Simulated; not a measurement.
# Co4Sc2Sn2, PBE: a self-consistent calculation at fixed positions

Program: an electronic-structure code (development build), plane waves with its own PAW datasets. The cell is disordered. It was generated, and needn't be a real material.

## Input

Lengths are in Å, energies in eV and positions fractional. Keys for the starting density, mixing and convergence are left out.

```yaml
crystal:
  lattice:
    - [5.981467, -0.575301, -0.620146]
    - [0.790336, 5.419313, 1.231463]
    - [-0.876008, 0.183523, 3.825605]
  atoms:
    - { symbol: Co, position: [0.646855, 0.557283, 0.95049] }
    - { symbol: Co, position: [0.289086, 0.791475, 0.818834] }
    - { symbol: Co, position: [0.86825, 0.371698, 0.56699] }
    - { symbol: Co, position: [0.251182, 0.372141, 0.958683] }
    - { symbol: Sc, position: [0.524041, 0.162122, 0.709201] }
    - { symbol: Sc, position: [0.99182, 0.078185, 0.224458] }
    - { symbol: Sn, position: [0.125923, 0.608362, 0.308768] }
    - { symbol: Sn, position: [0.600057, 0.832926, 0.359428] }
kpoints:
  mp_grid: { grid: [3, 4, 5], shift: [0.5, 0.0, 0.0] }
magnetization:
  spin_polarized: false
scf:
  occupations: { method: fermi_dirac }
  lower_state_search: "off"
hamiltonian:
  pseudopotentials: { kind: paw }
  xc: pbe
basis:
  ecutwfc: 420
```

## Result

- Free energy: -36822.0149 eV per cell, -4602.7519 eV per atom (its zero depends on the PAW datasets)
- Energy extrapolated to zero smearing: -36821.8543 eV per cell
- Valence electrons: 118
- k-points at the start of the run: 31
- Spin: not polarised

Electrons near each atom are the smooth valence density's integral over a sphere (radii in Å: Co 1.39, Sc 1.40, Sn 1.40). The spheres may overlap, only waves up to 11 Å⁻¹ are summed, and the values aren't ionic charges.

| Atom | Electrons |
|---|---|
| Co 1 | 16.97 |
| Co 2 | 17.21 |
| Co 3 | 16.98 |
| Co 4 | 17.09 |
| Sc 5 | 9.96 |
| Sc 6 | 9.88 |
| Sn 7 | 12.79 |
| Sn 8 | 12.69 |

Long-wave Fourier components of the smooth valence density, as the integral over the cell of the density times exp(-iG·r), in electrons:

| h k l | d, Å | Re | Im |
|---|---|---|---|
| 1 0 0 | 5.680 | -3.91 | -6.38 |
| 0 1 0 | 5.435 | -22.3 | 3.43 |
| 1 1 0 | 4.156 | 1.06 | -15.2 |
| 1 -1 0 | 3.732 | -13.0 | 10.4 |
| 1 0 -1 | 3.652 | -18.0 | -2.68 |
| 0 0 1 | 3.598 | 9.55 | 9.69 |
| 0 1 1 | 3.418 | -4.28 | -2.97 |
| 1 -1 -1 | 3.328 | 14.7 | 12.5 |
| 2 0 0 | 2.840 | -13.3 | -10.0 |
| 1 1 -1 | 2.802 | -3.84 | -4.19 |
| 2 0 -1 | 2.724 | -3.30 | 4.49 |
| 0 2 0 | 2.717 | -4.01 | 11.1 |
| 0 1 -1 | 2.706 | -15.4 | 9.16 |
| 1 0 1 | 2.659 | -6.28 | -29.0 |

This state isn't known to be the ground state. Spin polarisation was switched off, and a magnetic state may lie much lower.
